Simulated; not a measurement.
# Ba4Ag8Ge8, r2SCAN: a self-consistent calculation at fixed positions

Program: an electronic-structure code (development build), plane waves with its own PAW datasets. The cell is disordered. It was generated, and needn't be a real material.

## Input

Lengths are in Å, energies in eV and positions fractional. Keys for the starting density, mixing and convergence are left out.

```yaml
crystal:
  lattice:
    - [7.997903, 0.499207, 0.223971]
    - [0.462851, 8.699151, -0.023755]
    - [0.439829, 0.708158, 7.060151]
  atoms:
    - { symbol: Ba, position: [0.296301, 0.238334, 0.305942] }
    - { symbol: Ba, position: [0.186966, 0.940292, 0.914888] }
    - { symbol: Ba, position: [0.469874, 0.850856, 0.490999] }
    - { symbol: Ba, position: [0.085058, 0.517964, 0.960968] }
    - { symbol: Ag, position: [0.057702, 0.979432, 0.489359] }
    - { symbol: Ag, position: [0.771977, 0.926573, 0.733171] }
    - { symbol: Ag, position: [0.972592, 0.247788, 0.727927] }
    - { symbol: Ag, position: [0.614941, 0.373075, 0.046229] }
    - { symbol: Ag, position: [0.828394, 0.958997, 0.174935] }
    - { symbol: Ag, position: [0.167241, 0.710948, 0.304511] }
    - { symbol: Ag, position: [0.538061, 0.072238, 0.98595] }
    - { symbol: Ag, position: [0.371462, 0.294415, 0.73247] }
    - { symbol: Ge, position: [0.8499, 0.732112, 0.468397] }
    - { symbol: Ge, position: [0.44441, 0.574395, 0.798687] }
    - { symbol: Ge, position: [0.766246, 0.559008, 0.23864] }
    - { symbol: Ge, position: [0.003233, 0.468938, 0.444422] }
    - { symbol: Ge, position: [0.74526, 0.621343, 0.795818] }
    - { symbol: Ge, position: [0.460935, 0.536615, 0.327405] }
    - { symbol: Ge, position: [0.668646, 0.439708, 0.569253] }
    - { symbol: Ge, position: [0.507716, 0.740631, 0.050277] }
kpoints:
  mp_grid: { grid: [3, 2, 3], shift: [0.5, 0.0, 0.5] }
magnetization:
  spin_polarized: false
scf:
  occupations: { method: fermi_dirac }
  lower_state_search: "off"
hamiltonian:
  pseudopotentials: { kind: paw }
  xc: r2scan
basis:
  ecutwfc: 500
```

## Result

- Free energy: -119108.3858 eV per cell, -5955.4193 eV per atom (its zero depends on the PAW datasets)
- Energy extrapolated to zero smearing: -119108.2371 eV per cell
- Valence electrons: 304
- k-points at the start of the run: 10
- Spin: not polarised

Electrons near each atom are the smooth valence density's integral over a sphere (radii in Å: Ba 1.40, Ag 1.40, Ge 1.40). The spheres may overlap, only waves up to 11 Å⁻¹ are summed, and the values aren't ionic charges.

| Atom | Electrons |
|---|---|
| Ba 1 | 7.47 |
| Ba 2 | 7.45 |
| Ba 3 | 7.48 |
| Ba 4 | 7.47 |
| Ag 5 | 18.09 |
| Ag 6 | 18.08 |
| Ag 7 | 18.00 |
| Ag 8 | 18.08 |
| Ag 9 | 17.97 |
| Ag 10 | 18.19 |
| Ag 11 | 18.10 |
| Ag 12 | 18.03 |
| Ge 13 | 13.18 |
| Ge 14 | 13.18 |
| Ge 15 | 13.18 |
| Ge 16 | 13.07 |
| Ge 17 | 13.16 |
| Ge 18 | 13.18 |
| Ge 19 | 13.02 |
| Ge 20 | 12.97 |

Long-wave Fourier components of the smooth valence density, as the integral over the cell of the density times exp(-iG·r), in electrons:

| h k l | d, Å | Re | Im |
|---|---|---|---|
| 0 1 0 | 8.618 | -23.2 | 20.6 |
| 1 0 0 | 7.934 | -12.1 | 37.3 |
| 0 0 1 | 7.048 | -5.31 | 8.39 |
| 1 1 0 | 6.174 | 12.4 | 6.60 |
| 0 1 1 | 5.714 | 45.8 | -4.92 |
| 1 -1 0 | 5.550 | 42.8 | -11.2 |
| 1 0 1 | 5.507 | -59.7 | 3.72 |
| 0 1 -1 | 5.230 | -23.7 | -19.1 |
| 1 0 -1 | 5.060 | -43.1 | 19.7 |
| 1 1 1 | 4.978 | 10.3 | -5.38 |
| 1 1 -1 | 4.370 | -13.4 | 25.6 |
| 1 -1 1 | 4.364 | -38.4 | 32.5 |
| 1 -1 -1 | 4.357 | -3.24 | -11.3 |
| 0 2 0 | 4.309 | 29.3 | 9.48 |

This state isn't known to be the ground state.
